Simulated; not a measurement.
# Cd2P2B6, PBE: a self-consistent calculation at fixed positions

Program: an electronic-structure code (development build), plane waves with its own PAW datasets. The cell is a known structure type with other elements put in, then strained and with its atoms displaced. It was generated, and needn't be a real material.

## Input

Lengths are in Å, energies in eV and positions fractional. Keys for the starting density, mixing and convergence are left out.

```yaml
crystal:
  lattice:
    - [2.556267, 4.438066, 0.012422]
    - [-2.539004, 4.428099, -0.010312]
    - [-2.521029, 1.473979, 5.332471]
  atoms:
    - { symbol: Cd, position: [0.322231, 0.362092, 0.98403] }
    - { symbol: Cd, position: [0.64878, 0.688362, 0.001468] }
    - { symbol: P, position: [0.076768, 0.882135, 0.162242] }
    - { symbol: P, position: [0.941327, 0.132404, 0.783997] }
    - { symbol: B, position: [0.749084, 0.11962, 0.257619] }
    - { symbol: B, position: [0.100998, 0.506886, 0.245625] }
    - { symbol: B, position: [0.389323, 0.853361, 0.229186] }
    - { symbol: B, position: [0.224453, 0.882848, 0.73206] }
    - { symbol: B, position: [0.903266, 0.471475, 0.73798] }
    - { symbol: B, position: [0.606212, 0.174095, 0.741098] }
kpoints:
  mp_grid: { grid: [4, 5, 4], shift: [0.5, 0.0, 0.5] }
magnetization:
  spin_polarized: false
scf:
  occupations: { method: fermi_dirac }
  lower_state_search: "off"
hamiltonian:
  pseudopotentials: { kind: paw }
  xc: pbe
basis:
  ecutwfc: 420
```

## Result

- Free energy: -18930.4101 eV per cell, -1893.0410 eV per atom (its zero depends on the PAW datasets)
- Energy extrapolated to zero smearing: -18930.3445 eV per cell
- Valence electrons: 68
- k-points at the start of the run: 40
- Spin: not polarised

Electrons near each atom are the smooth valence density's integral over a sphere (radii in Å: Cd 1.40, P 1.39, B 1.15). The spheres may overlap, only waves up to 11 Å⁻¹ are summed, and the values aren't ionic charges.

| Atom | Electrons |
|---|---|
| Cd 1 | 19.50 |
| Cd 2 | 19.43 |
| P 3 | 6.47 |
| P 4 | 6.98 |
| B 5 | 2.76 |
| B 6 | 2.96 |
| B 7 | 3.26 |
| B 8 | 3.26 |
| B 9 | 3.12 |
| B 10 | 3.04 |

Long-wave Fourier components of the smooth valence density, as its integral over the cell times exp(-iG·r), in electrons:

| h k l | d, Å | Re | Im |
|---|---|---|---|
| 0 0 1 | 5.343 | 36.8 | 2.08 |
| 1 0 0 | 4.274 | -10.6 | -1.96 |
| 1 1 0 | 4.272 | -8.77 | 0.36 |
| 0 1 1 | 4.244 | -8.45 | 2.45 |
| 1 1 1 | 3.880 | -10.9 | 1.06 |
| 0 1 0 | 3.876 | -10.9 | 1.96 |
| 1 0 -1 | 3.861 | -13.0 | -2.24 |
| 1 0 1 | 2.982 | -13.4 | -1.59 |
| 1 1 -1 | 2.972 | -11.9 | 0.60 |
| 0 1 2 | 2.955 | -11.5 | 0.95 |
| 0 0 2 | 2.672 | 15.8 | 0.78 |
| 0 1 -1 | 2.603 | -15.0 | 3.14 |
| 1 1 2 | 2.598 | -15.2 | -0.45 |
| 1 0 -2 | 2.587 | -15.4 | 0.32 |

This state isn't known to be the ground state.
